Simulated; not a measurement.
# Ba2Si2, r2SCAN: a self-consistent calculation at fixed positions

Program: an electronic-structure code (development build), plane waves with its own PAW datasets. The cell is strained, with displaced atoms. It was generated, and needn't be a real material.

## Input

Lengths are in Å, energies in eV and positions fractional. Keys for the starting density, mixing and convergence are left out.

```yaml
crystal:
  lattice:
    - [5.112941, -0.041572, -0.01976]
    - [2.605785, -6.02293, 0.008932]
    - [0.016234, 0.013029, -4.095081]
  atoms:
    - { symbol: Ba, position: [0.102652, 0.735927, 0.73938] }
    - { symbol: Ba, position: [0.856672, 0.267802, 0.251228] }
    - { symbol: Si, position: [0.474533, 0.130084, 0.763482] }
    - { symbol: Si, position: [0.536697, 0.888201, 0.24863] }
kpoints:
  mp_grid: { grid: [4, 3, 5], shift: [0.0, 0.0, 0.5] }
magnetization:
  spin_polarized: false
scf:
  occupations: { method: fermi_dirac }
  lower_state_search: "off"
hamiltonian:
  pseudopotentials: { kind: paw }
  xc: r2scan
basis:
  ecutwfc: 500
```

## Result

- Free energy: -13208.9830 eV per cell, -3302.2458 eV per atom (its zero depends on the PAW datasets)
- Energy extrapolated to zero smearing: -13208.9673 eV per cell
- Valence electrons: 28
- k-points at the start of the run: 31
- Spin: not polarised

Electrons near each atom are the smooth valence density's integral over a sphere (radii in Å: Ba 1.40, Si 1.40). The spheres may overlap, only waves up to 11 Å⁻¹ are summed, and the values aren't ionic charges.

| Atom | Electrons |
|---|---|
| Ba 1 | 7.41 |
| Ba 2 | 7.41 |
| Si 3 | 3.25 |
| Si 4 | 3.23 |

Long-wave Fourier components of the smooth valence density, as the integral over the cell of the density times exp(-iG·r), in electrons:

| h k l | d, Å | Re | Im |
|---|---|---|---|
| 0 1 0 | 6.002 | 3.03 | -0.25 |
| 1 1 0 | 4.731 | 3.43 | 1.30 |
| 1 0 0 | 4.676 | 3.83 | 1.30 |
| 0 0 1 | 4.095 | -0.19 | -0.03 |
| 0 1 -1 | 3.393 | 6.13 | -0.30 |
| 0 1 1 | 3.373 | -5.86 | -0.37 |
| 1 2 0 | 3.176 | -6.80 | -0.57 |
| 1 -1 0 | 3.126 | -6.88 | -0.78 |
| 1 1 1 | 3.104 | -7.33 | -0.61 |
| 1 0 1 | 3.096 | 5.21 | 0.71 |
| 1 1 -1 | 3.089 | 6.77 | 0.37 |
| 1 0 -1 | 3.066 | -5.75 | -0.49 |
| 0 2 0 | 3.001 | -6.86 | 0.17 |
| 2 1 0 | 2.556 | 5.32 | 1.02 |

This state isn't known to be the ground state.
